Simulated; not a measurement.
# Eu3Pt7B2, r2SCAN +U: a self-consistent calculation at fixed positions

Program: an electronic-structure code (development build), plane waves with its own PAW datasets. The cell is strained, with displaced atoms. It was generated, and needn't be a real material.

## Input

Lengths are in Å, energies in eV and positions fractional. Keys for the starting density, mixing and convergence are left out.

```yaml
crystal:
  lattice:
    - [5.509243, 0.034028, -0.003083]
    - [-2.725153, 4.706561, -0.006216]
    - [-2.749041, 1.545185, 7.54965]
  atoms:
    - { symbol: Eu, position: [0.188269, 0.838811, 0.438974] }
    - { symbol: Eu, position: [0.84178, 0.187163, 0.569472] }
    - { symbol: Eu, position: [0.00409, 0.972541, 0.008528] }
    - { symbol: Pt, position: [0.559798, 0.436898, 0.206261] }
    - { symbol: Pt, position: [0.552076, 0.939645, 0.21243] }
    - { symbol: Pt, position: [0.071266, 0.443707, 0.240645] }
    - { symbol: Pt, position: [0.433483, 0.543565, 0.780851] }
    - { symbol: Pt, position: [0.956485, 0.549704, 0.817604] }
    - { symbol: Pt, position: [0.407476, 0.082485, 0.804323] }
    - { symbol: Pt, position: [0.507079, 0.477218, 0.501311] }
    - { symbol: B, position: [0.314783, 0.64498, 0.000949] }
    - { symbol: B, position: [0.747859, 0.397912, 0.000849] }
kpoints:
  mp_grid: { grid: [4, 4, 3], shift: [0.0, 0.0, 0.0] }
magnetization:
  spin_polarized: false
scf:
  occupations: { method: fermi_dirac }
hamiltonian:
  pseudopotentials: { kind: paw }
  xc: r2scan
  hubbard:
    projectors: all-electron-ortho-atomic
    sites: [{ species: Eu, l: f, u_eff: 6.86 }]
basis:
  ecutwfc: 500
```

## Result

- Free energy: -114394.8852 eV per cell, -9532.9071 eV per atom (its zero depends on the PAW datasets)
- Energy extrapolated to zero smearing: -114394.8101 eV per cell
- Valence electrons: 183
- k-points at the start of the run: 26
- Spin: not polarised

Electrons near each atom are the smooth valence density's integral over a sphere (radii in Å: Eu 1.40, Pt 1.40, B 1.15). The spheres may overlap, only waves up to 11 Å⁻¹ are summed, and the values aren't ionic charges.

| Atom | Electrons |
|---|---|
| Eu 1 | 14.74 |
| Eu 2 | 14.75 |
| Eu 3 | 14.69 |
| Pt 4 | 17.29 |
| Pt 5 | 17.18 |
| Pt 6 | 17.35 |
| Pt 7 | 17.34 |
| Pt 8 | 17.57 |
| Pt 9 | 17.30 |
| Pt 10 | 17.26 |
| B 11 | 3.09 |
| B 12 | 3.24 |

Eigenvalues of the Hubbard occupation matrices (for one spin):

- Eu 1 4f: 0.01 0.01 0.01 0.01 1.00 1.00 1.00
- Eu 2 4f: 0.01 0.01 0.01 0.01 1.00 1.00 1.00
- Eu 3 4f: 0.01 0.01 0.01 0.01 1.00 1.00 1.00

Long-wave Fourier components of the smooth valence density, as its integral over the cell times exp(-iG·r), in electrons:

| h k l | d, Å | Re | Im |
|---|---|---|---|
| 0 0 1 | 7.551 | 0.88 | -1.60 |
| 1 0 0 | 4.679 | -16.2 | -6.90 |
| 1 -1 -1 | 4.633 | -7.39 | -9.16 |
| 0 1 0 | 4.627 | -21.5 | -4.45 |
| 1 0 -1 | 4.412 | 4.41 | -1.46 |
| 1 -1 0 | 4.368 | -8.20 | -6.69 |
| 0 1 1 | 4.354 | 10.4 | 2.62 |
| 0 0 2 | 3.775 | -22.7 | 6.37 |
| 1 0 1 | 3.650 | 11.4 | 2.04 |
| 0 1 -1 | 3.633 | 4.57 | 6.29 |
| 1 -1 -2 | 3.631 | 2.33 | 0.32 |
| 1 0 -2 | 3.294 | 3.02 | -0.87 |
| 1 -1 1 | 3.274 | 12.8 | -1.29 |
| 0 1 2 | 3.264 | 8.73 | -0.60 |

This state isn't known to be the ground state.
